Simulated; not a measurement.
# Ta2S8P2, BLYP: a self-consistent calculation at fixed positions

Program: an electronic-structure code (development build), plane waves with its own PAW datasets. The cell is a known structure type with other elements put in, at an estimated volume. It was generated, and needn't be a real material.

## Input

Lengths are in Å, energies in eV and positions fractional. Keys for the starting density, mixing and convergence are left out.

```yaml
crystal:
  lattice:
    - [5.67879, 0.0, 0.0]
    - [0.0, 5.739525, 0.0]
    - [0.0, 0.0, 9.160971]
  atoms:
    - { symbol: Ta, position: [0.5, 0.0, 0.5] }
    - { symbol: S, position: [0.2, 0.26, 0.125] }
    - { symbol: S, position: [0.8, 0.74, 0.125] }
    - { symbol: S, position: [0.2, 0.74, 0.875] }
    - { symbol: S, position: [0.8, 0.26, 0.875] }
    - { symbol: Ta, position: [0.0, 0.0, 0.0] }
    - { symbol: S, position: [0.74, 0.8, 0.63] }
    - { symbol: S, position: [0.26, 0.2, 0.63] }
    - { symbol: S, position: [0.74, 0.2, 0.37] }
    - { symbol: S, position: [0.26, 0.8, 0.37] }
    - { symbol: P, position: [0.0, 0.5, 0.0] }
    - { symbol: P, position: [0.0, 0.0, 0.5] }
kpoints:
  mp_grid: { grid: [3, 3, 2], shift: [0.0, 0.0, 0.0] }
magnetization:
  spin_polarized: false
scf:
  occupations: { method: fermi_dirac }
  lower_state_search: "off"
hamiltonian:
  pseudopotentials: { kind: paw }
  xc: blyp
basis:
  ecutwfc: 420
```

## Result

- Free energy: -28686.4603 eV per cell, -2390.5384 eV per atom (its zero depends on the PAW datasets)
- Energy extrapolated to zero smearing: -28686.4576 eV per cell
- Valence electrons: 84
- k-points at the start of the run: 8
- Spin: not polarised

Electrons near each atom are the smooth valence density's integral over a sphere (radii in Å: Ta 1.40, S 1.32, P 1.39). The spheres may overlap, only waves up to 11 Å⁻¹ are summed, and the values aren't ionic charges.

| Atom | Electrons |
|---|---|
| Ta 1 | 12.26 |
| S 2 | 5.61 |
| S 3 | 5.61 |
| S 4 | 5.61 |
| S 5 | 5.61 |
| Ta 6 | 11.99 |
| S 7 | 5.60 |
| S 8 | 5.60 |
| S 9 | 5.60 |
| S 10 | 5.60 |
| P 11 | 5.29 |
| P 12 | 4.88 |

Long-wave Fourier components of the smooth valence density, as its integral over the cell times exp(-iG·r), in electrons:

| h k l | d, Å | Re | Im |
|---|---|---|---|
| 0 0 1 | 9.161 | 0.50 | 0.00 |
| 0 1 0 | 5.739 | 25.7 | 0.00 |
| 1 0 0 | 5.679 | 11.9 | 0.00 |
| 0 1 1 | 4.864 | -10.9 | 0.00 |
| 0 1 -1 | 4.864 | -10.9 | 0.00 |
| 1 0 1 | 4.827 | 24.0 | 0.00 |
| 1 0 -1 | 4.827 | 24.0 | 0.00 |
| 0 0 2 | 4.580 | 24.1 | 0.00 |
| 1 1 0 | 4.037 | -0.62 | 0.00 |
| 1 -1 0 | 4.037 | -0.62 | 0.00 |
| 1 1 1 | 3.694 | 11.5 | -0.29 |
| 1 1 -1 | 3.694 | 11.5 | 0.29 |
| 1 -1 1 | 3.694 | 11.5 | 0.29 |
| 1 -1 -1 | 3.694 | 11.5 | -0.29 |

This state isn't known to be the ground state.
